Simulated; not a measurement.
# C2Rb2Br6, a composed functional: a self-consistent calculation at fixed positions

Program: an electronic-structure code (development build), plane waves with its own PAW datasets. The cell is a known structure type with other elements put in, at an estimated volume. It was generated, and needn't be a real material.

## Input

Lengths are in Å, energies in eV and positions fractional. Keys for the starting density, mixing and convergence are left out.

```yaml
crystal:
  lattice:
    - [3.655112, 6.330838, 0.0]
    - [-3.655112, 6.330838, 0.0]
    - [0.0, 0.0, 6.10312]
  atoms:
    - { symbol: C, position: [0.0, 0.0, 0.0] }
    - { symbol: C, position: [0.0, 0.0, 0.5] }
    - { symbol: Rb, position: [0.3333, 0.3334, 0.75] }
    - { symbol: Rb, position: [0.6666, 0.6667, 0.25] }
    - { symbol: Br, position: [0.16, 0.16, 0.25] }
    - { symbol: Br, position: [0.84, 0.32, 0.75] }
    - { symbol: Br, position: [0.68, 0.16, 0.25] }
    - { symbol: Br, position: [0.84, 0.84, 0.75] }
    - { symbol: Br, position: [0.16, 0.68, 0.25] }
    - { symbol: Br, position: [0.32, 0.84, 0.75] }
kpoints:
  mp_grid: { grid: [3, 3, 3], shift: [0.0, 0.0, 0.0] }
magnetization:
  spin_polarized: false
scf:
  occupations: { method: fermi_dirac }
  lower_state_search: "off"
hamiltonian:
  pseudopotentials: { kind: paw }
  xc: { exchange: r2scan, correlation: pbe }
basis:
  ecutwfc: 500
```

## Result

- Free energy: -23812.2074 eV per cell, -2381.2207 eV per atom (its zero depends on the PAW datasets)
- Energy extrapolated to zero smearing: -23812.2074 eV per cell
- Valence electrons: 68
- k-points at the start of the run: 8
- Spin: not polarised

Electrons near each atom are the smooth valence density's integral over a sphere (radii in Å: C 1.06, Rb 1.40, Br 1.40). The spheres may overlap, only waves up to 11 Å⁻¹ are summed, and the values aren't ionic charges.

| Atom | Electrons |
|---|---|
| C 1 | 2.92 |
| C 2 | 2.92 |
| Rb 3 | 7.45 |
| Rb 4 | 7.45 |
| Br 5 | 6.03 |
| Br 6 | 6.03 |
| Br 7 | 6.03 |
| Br 8 | 6.03 |
| Br 9 | 6.03 |
| Br 10 | 6.03 |

Long-wave Fourier components of the smooth valence density, as its integral over the cell times exp(-iG·r), in electrons:

| h k l | d, Å | Re | Im |
|---|---|---|---|
| 0 1 0 | 6.331 | 7.03 | 0.00 |
| 1 0 0 | 6.331 | 7.03 | 0.00 |
| 1 1 0 | 6.331 | 7.03 | 0.00 |
| 0 1 1 | 4.394 | 3.03 | 0.00 |
| 0 1 -1 | 4.394 | -3.03 | 0.00 |
| 1 0 1 | 4.394 | 3.03 | 0.00 |
| 1 0 -1 | 4.394 | -3.03 | 0.00 |
| 1 1 1 | 4.394 | -3.03 | 0.00 |
| 1 1 -1 | 4.394 | 3.03 | 0.00 |
| 1 -1 0 | 3.655 | 7.48 | 0.01 |
| 1 2 0 | 3.655 | 7.48 | 0.00 |
| 2 1 0 | 3.655 | 7.48 | 0.00 |
| 0 2 0 | 3.165 | -9.43 | 0.00 |
| 2 0 0 | 3.165 | -9.43 | 0.00 |

This state isn't known to be the ground state.
